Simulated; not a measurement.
# Ag4Sb4S8, r2SCAN: a self-consistent calculation at fixed positions

Program: an electronic-structure code (development build), plane waves with its own PAW datasets. The cell is a slab in vacuum. It was generated, and needn't be a real material.

## Input

Lengths are in Å, energies in eV and positions fractional. Keys for the starting density, mixing and convergence are left out.

```yaml
crystal:
  lattice:
    - [14.874739, 0.0, 0.0]
    - [0.167287, -6.644524, 0.0]
    - [0.0, 0.0, 20.53250722]
  atoms:
    - { symbol: Ag, position: [0.849439, 0.778706, 0.58273403] }
    - { symbol: Ag, position: [0.287467, 0.925889, 0.47338967] }
    - { symbol: Ag, position: [0.560173, 0.848556, 0.52690155] }
    - { symbol: Ag, position: [0.020851, 0.969927, 0.4291018] }
    - { symbol: Sb, position: [0.423085, 0.408424, 0.50473221] }
    - { symbol: Sb, position: [0.15404, 0.441992, 0.44466652] }
    - { symbol: Sb, position: [0.703225, 0.331509, 0.5566409] }
    - { symbol: Sb, position: [0.878973, 0.502015, 0.4139777] }
    - { symbol: S, position: [0.383027, 0.092598, 0.56913044] }
    - { symbol: S, position: [0.262442, 0.562642, 0.52958465] }
    - { symbol: S, position: [0.742539, 0.623299, 0.49488633] }
    - { symbol: S, position: [0.864076, 0.154031, 0.51994884] }
    - { symbol: S, position: [0.618078, 0.138697, 0.4713944] }
    - { symbol: S, position: [0.997934, 0.609138, 0.55556402] }
    - { symbol: S, position: [0.516257, 0.569041, 0.58602231] }
    - { symbol: S, position: [0.130819, 0.128456, 0.49552639] }
kpoints:
  mp_grid: { grid: [2, 3, 1], shift: [0.5, 0.5, 0.0] }
magnetization:
  spin_polarized: false
scf:
  occupations: { method: fermi_dirac }
  lower_state_search: "off"
hamiltonian:
  pseudopotentials: { kind: paw }
  xc: r2scan
efield:
  axis: 3
  dipole_correction: true
basis:
  ecutwfc: 500
```

## Result

- Free energy: -63652.4877 eV per cell, -3978.2805 eV per atom (its zero depends on the PAW datasets)
- Energy extrapolated to zero smearing: -63652.3052 eV per cell
- Valence electrons: 184
- k-points at the start of the run: 3
- Spin: not polarised

Electrons near each atom are the smooth valence density's integral over a sphere (radii in Å: Ag 1.40, Sb 1.40, S 1.32). The spheres may overlap, only waves up to 11 Å⁻¹ are summed, and the values aren't ionic charges.

| Atom | Electrons |
|---|---|
| Ag 1 | 17.87 |
| Ag 2 | 17.86 |
| Ag 3 | 18.05 |
| Ag 4 | 17.87 |
| Sb 5 | 12.94 |
| Sb 6 | 12.94 |
| Sb 7 | 12.93 |
| Sb 8 | 12.72 |
| S 9 | 5.09 |
| S 10 | 5.20 |
| S 11 | 5.25 |
| S 12 | 5.02 |
| S 13 | 5.22 |
| S 14 | 4.95 |
| S 15 | 5.31 |
| S 16 | 5.28 |

Long-wave Fourier components of the smooth valence density, as the integral over the cell of the density times exp(-iG·r), in electrons:

| h k l | d, Å | Re | Im |
|---|---|---|---|
| 0 0 1 | 20.532 | -171 | 2.38 |
| 1 0 0 | 14.870 | 7.74 | 7.45 |
| 1 0 1 | 12.043 | -17.4 | -20.8 |
| 1 0 -1 | 12.043 | 9.24 | 11.7 |
| 0 0 2 | 10.266 | 135 | -3.98 |
| 1 0 2 | 8.448 | 18.6 | 25.2 |
| 1 0 -2 | 8.448 | -30.1 | -31.3 |
| 2 0 0 | 7.435 | 1.05 | 11.8 |
| 2 0 1 | 6.991 | -5.65 | -12.8 |
| 2 0 -1 | 6.991 | 5.63 | -5.23 |
| 0 0 3 | 6.844 | -87.8 | 4.39 |
| 0 1 0 | 6.644 | 0.12 | 15.1 |
| 0 1 1 | 6.322 | -8.23 | -14.5 |
| 0 1 -1 | 6.322 | 5.51 | -11.7 |

This state isn't known to be the ground state.
